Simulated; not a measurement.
# Lu2Br4, PBE: a self-consistent calculation at fixed positions

Program: an electronic-structure code (development build), plane waves with its own PAW datasets. The cell is a known structure type with other elements put in, then strained and with its atoms displaced. It was generated, and needn't be a real material.

## Input

Lengths are in Å, energies in eV and positions fractional. Keys for the starting density, mixing and convergence are left out.

```yaml
crystal:
  lattice:
    - [6.69287, 0.071291, -0.043503]
    - [0.074516, 7.053207, 0.105719]
    - [-0.028674, 0.066666, 4.344304]
  atoms:
    - { symbol: Lu, position: [0.989964, 0.99962, 0.960869] }
    - { symbol: Lu, position: [0.508159, 0.51967, 0.494817] }
    - { symbol: Br, position: [0.257007, 0.333694, 0.977969] }
    - { symbol: Br, position: [0.736027, 0.661682, 0.987513] }
    - { symbol: Br, position: [0.761104, 0.168289, 0.492023] }
    - { symbol: Br, position: [0.226146, 0.844448, 0.473337] }
kpoints:
  mp_grid: { grid: [3, 3, 4], shift: [0.5, 0.5, 0.5] }
magnetization:
  spin_polarized: false
scf:
  occupations: { method: fermi_dirac, width: 0.1497 }
  lower_state_search: "off"
hamiltonian:
  pseudopotentials: { kind: paw }
  xc: pbe
basis:
  ecutwfc: 420
```

## Result

- Free energy: -40604.9396 eV per cell, -6767.4899 eV per atom (its zero depends on the PAW datasets)
- Energy extrapolated to zero smearing: -40604.7332 eV per cell
- Valence electrons: 78
- k-points at the start of the run: 18
- Spin: not polarised

Electrons near each atom are the smooth valence density's integral over a sphere (radii in Å: Lu 1.40, Br 1.40). The spheres may overlap, only waves up to 11 Å⁻¹ are summed, and the values aren't ionic charges.

| Atom | Electrons |
|---|---|
| Lu 1 | 22.77 |
| Lu 2 | 22.74 |
| Br 3 | 6.07 |
| Br 4 | 6.11 |
| Br 5 | 6.11 |
| Br 6 | 6.11 |

Long-wave Fourier components of the smooth valence density, as its integral over the cell times exp(-iG·r), in electrons:

| h k l | d, Å | Re | Im |
|---|---|---|---|
| 0 1 0 | 7.050 | 0.30 | 2.49 |
| 1 0 0 | 6.691 | 0.50 | 2.58 |
| 1 1 0 | 4.906 | 42.4 | -2.57 |
| 1 -1 0 | 4.802 | 42.7 | 2.23 |
| 0 0 1 | 4.343 | -0.56 | 4.29 |
| 0 1 1 | 3.749 | 29.9 | 2.21 |
| 1 0 -1 | 3.666 | 36.3 | -4.97 |
| 0 1 -1 | 3.648 | 28.5 | -6.47 |
| 1 0 1 | 3.620 | 35.2 | 5.11 |
| 0 2 0 | 3.525 | 30.0 | -4.32 |
| 2 0 0 | 3.346 | 22.7 | -0.43 |
| 1 -1 -1 | 3.271 | 11.1 | -4.79 |
| 1 1 1 | 3.270 | -12.2 | 6.63 |
| 1 1 -1 | 3.234 | -10.7 | 1.45 |

This state isn't known to be the ground state.
